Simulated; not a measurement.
# O3ScLa, CAM-B3LYP: a self-consistent calculation at fixed positions

Program: an electronic-structure code (development build), plane waves with its own PAW datasets. The cell is a known structure type with other elements put in, at an estimated volume. It was generated, and needn't be a real material.

## Input

Lengths are in Å, energies in eV and positions fractional. Keys for the starting density, mixing and convergence are left out.

```yaml
crystal:
  lattice:
    - [4.047375, 0.0, 0.0]
    - [0.0, 4.047375, 0.0]
    - [0.0, 0.0, 4.047375]
  atoms:
    - { symbol: O, position: [0.5, 0.5, 0.0] }
    - { symbol: O, position: [0.0, 0.5, 0.5] }
    - { symbol: O, position: [0.5, 0.0, 0.5] }
    - { symbol: Sc, position: [0.5, 0.5, 0.5] }
    - { symbol: La, position: [0.0, 0.0, 0.0] }
kpoints:
  mp_grid: { grid: [3, 3, 3], shift: [0, 0, 0] }
magnetization:
  spin_polarized: false
scf:
  occupations: { method: fermi_dirac }
hamiltonian:
  pseudopotentials: { kind: paw }
  xc: cam_b3lyp
basis:
  ecutwfc: 420
```

## Result

The hybrid ran on the mesh above. Its free energy and density were then corrected to a 5×5×5 mesh, by adding the change that a BLYP run showed between the two meshes.

- Free energy: -10133.8566 eV per cell, -2026.7713 eV per atom (its zero depends on the PAW datasets)
- Valence electrons: 40
- k-points at the start of the run: 4
- Spin: not polarised

Electrons near each atom are the smooth valence density's integral over a sphere (radii in Å: O 0.95, Sc 1.40, La 1.40). The spheres may overlap, only waves up to 11 Å⁻¹ are summed, and the values aren't ionic charges.

| Atom | Electrons |
|---|---|
| O 1 | 5.78 |
| O 2 | 5.78 |
| O 3 | 5.78 |
| Sc 4 | 10.56 |
| La 5 | 7.91 |

Long-wave Fourier components of the smooth valence density, as its integral over the cell times exp(-iG·r), in electrons:

| h k l | d, Å | Re | Im |
|---|---|---|---|
| 0 0 1 | 4.047 | -7.22 | 0.00 |
| 0 1 0 | 4.047 | -7.22 | 0.00 |
| 1 0 0 | 4.047 | -7.22 | 0.00 |
| 0 1 1 | 2.862 | 5.22 | 0.00 |
| 0 1 -1 | 2.862 | 5.22 | 0.00 |
| 1 0 1 | 2.862 | 5.22 | 0.00 |
| 1 0 -1 | 2.862 | 5.22 | 0.00 |
| 1 1 0 | 2.862 | 5.22 | 0.00 |
| 1 -1 0 | 2.862 | 5.22 | 0.00 |
| 1 1 1 | 2.337 | 8.61 | 0.00 |
| 1 1 -1 | 2.337 | 8.61 | 0.00 |
| 1 -1 1 | 2.337 | 8.61 | 0.00 |
| 1 -1 -1 | 2.337 | 8.61 | 0.00 |
| 0 0 2 | 2.024 | 15.0 | 0.00 |

This state isn't known to be the ground state.
